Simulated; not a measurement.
# MnAs, r2SCAN: a self-consistent calculation at fixed positions

Program: an electronic-structure code (development build), plane waves with its own PAW datasets. The cell is a known structure type with other elements put in, at an estimated volume. It was generated, and needn't be a real material.

## Input

Lengths are in Å, energies in eV and positions fractional. Keys for the starting density, mixing and convergence are left out.

```yaml
crystal:
  lattice:
    - [0.0, 2.682713, 2.682713]
    - [2.682713, 0.0, 2.682713]
    - [2.682713, 2.682713, 0.0]
  atoms:
    - { symbol: Mn, position: [0.5, 0.5, 0.5] }
    - { symbol: As, position: [0.0, 0.0, 0.0] }
kpoints:
  mp_grid: { grid: [6, 6, 6], shift: [0.0, 0.0, 0.0] }
magnetization:
  spin_polarized: false
scf:
  occupations: { method: fermi_dirac }
  lower_state_search: "off"
hamiltonian:
  pseudopotentials: { kind: paw }
  xc: r2scan
basis:
  ecutwfc: 500
```

## Result

- Free energy: -8766.4032 eV per cell, -4383.2016 eV per atom (its zero depends on the PAW datasets)
- Energy extrapolated to zero smearing: -8766.2990 eV per cell
- Valence electrons: 30
- k-points at the start of the run: 16
- Spin: not polarised

Electrons near each atom are the smooth valence density's integral over a sphere (radii in Å: Mn 1.40, As 1.40). The spheres may overlap, only waves up to 11 Å⁻¹ are summed, and the values aren't ionic charges.

| Atom | Electrons |
|---|---|
| Mn 1 | 14.14 |
| As 2 | 14.03 |

Long-wave Fourier components of the smooth valence density, as its integral over the cell times exp(-iG·r), in electrons:

| h k l | d, Å | Re | Im |
|---|---|---|---|
| 0 0 1 | 3.098 | -0.32 | 0.00 |
| 0 1 0 | 3.098 | -0.32 | 0.00 |
| 1 0 0 | 3.098 | -0.32 | 0.00 |
| 1 1 1 | 3.098 | -0.32 | 0.00 |
| 0 1 1 | 2.683 | 18.8 | 0.00 |
| 1 0 1 | 2.683 | 18.8 | 0.00 |
| 1 1 0 | 2.683 | 18.8 | 0.00 |
| 0 1 -1 | 1.897 | 13.9 | 0.00 |
| 1 0 -1 | 1.897 | 13.9 | 0.00 |
| 1 1 2 | 1.897 | 13.9 | 0.00 |
| 1 2 1 | 1.897 | 13.9 | 0.00 |
| 1 -1 0 | 1.897 | 13.9 | 0.00 |
| 2 1 1 | 1.897 | 13.9 | 0.00 |
| 0 1 2 | 1.618 | -0.28 | 0.00 |

This state isn't known to be the ground state.
